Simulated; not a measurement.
# GaMn3N, PBE +U: a self-consistent calculation at fixed positions

Program: an electronic-structure code (development build), plane waves with its own PAW datasets. The cell is strained, with displaced atoms. It was generated, and needn't be a real material.

## Input

Lengths are in Å, energies in eV and positions fractional. Keys for the starting density, mixing and convergence are left out.

```yaml
crystal:
  lattice:
    - [3.998532, 0.056306, -0.002226]
    - [0.056306, 3.989344, 0.016941]
    - [-0.002226, 0.016941, 3.972524]
  atoms:
    - { symbol: Ga, position: [0.003598, 0.00062, 0.998553] }
    - { symbol: Mn, position: [0.997936, 0.488587, 0.499914], spin: 4.5 }
    - { symbol: Mn, position: [0.497104, 0.998842, 0.493356], spin: 4.5 }
    - { symbol: Mn, position: [0.5001, 0.497297, 0.000901], spin: 4.5 }
    - { symbol: "N", position: [0.496502, 0.508772, 0.498182] }
kpoints:
  mp_grid: { grid: [5, 5, 5], shift: [0.5, 0.5, 0.5] }
magnetization:
  spin_polarized: true
scf:
  occupations: { method: fermi_dirac }
hamiltonian:
  pseudopotentials: { kind: paw }
  xc: pbe
  hubbard:
    projectors: all-electron-ortho-atomic
    sites: [{ species: Mn, l: d, u_eff: 3.69 }]
    double_counting: amf
basis:
  ecutwfc: 420
```

## Result

- Free energy: -15867.6213 eV per cell, -3173.5243 eV per atom (its zero depends on the PAW datasets)
- Energy extrapolated to zero smearing: -15867.6037 eV per cell
- Valence electrons: 63
- k-points at the start of the run: 63
- Spin: collinear
- Total spin moment of the cell: about 2.7 μB

Electrons near each atom are the smooth valence density's integral over a sphere (radii in Å: Ga 1.40, Mn 1.40, N 1.02). The spheres may overlap, only waves up to 11 Å⁻¹ are summed, and the values aren't ionic charges. The spin moments are the program's own, from other spheres that don't overlap.

| Atom | Electrons | Spin moment, μB |
|---|---|---|
| Ga 1 | 12.04 | -0.06 |
| Mn 2 | 14.68 | 0.77 |
| Mn 3 | 14.70 | 0.77 |
| Mn 4 | 14.71 | 0.79 |
| N 5 | 5.12 | 0.35 |

Long-wave Fourier components of the smooth valence density, as the integral over the cell of the density times exp(-iG·r), in electrons:

| h k l | d, Å | Re | Im |
|---|---|---|---|
| 1 0 0 | 3.997 | -5.60 | -0.38 |
| 0 1 0 | 3.988 | -5.55 | -0.81 |
| 0 0 1 | 3.972 | -5.57 | -0.53 |
| 1 1 0 | 2.864 | 2.03 | -1.30 |
| 0 1 1 | 2.826 | 1.97 | 0.02 |
| 1 0 -1 | 2.820 | 1.97 | -0.66 |
| 1 0 1 | 2.816 | 1.96 | 0.52 |
| 0 1 -1 | 2.803 | 1.95 | 0.50 |
| 1 -1 0 | 2.784 | 1.97 | 0.39 |
| 1 1 1 | 2.329 | 30.9 | 1.34 |
| 1 1 -1 | 2.317 | 30.8 | 0.62 |
| 1 -1 -1 | 2.287 | 30.5 | -1.26 |
| 1 -1 1 | 2.273 | 30.4 | -0.55 |
| 2 0 0 | 1.999 | 31.4 | 0.24 |

This state isn't known to be the ground state.
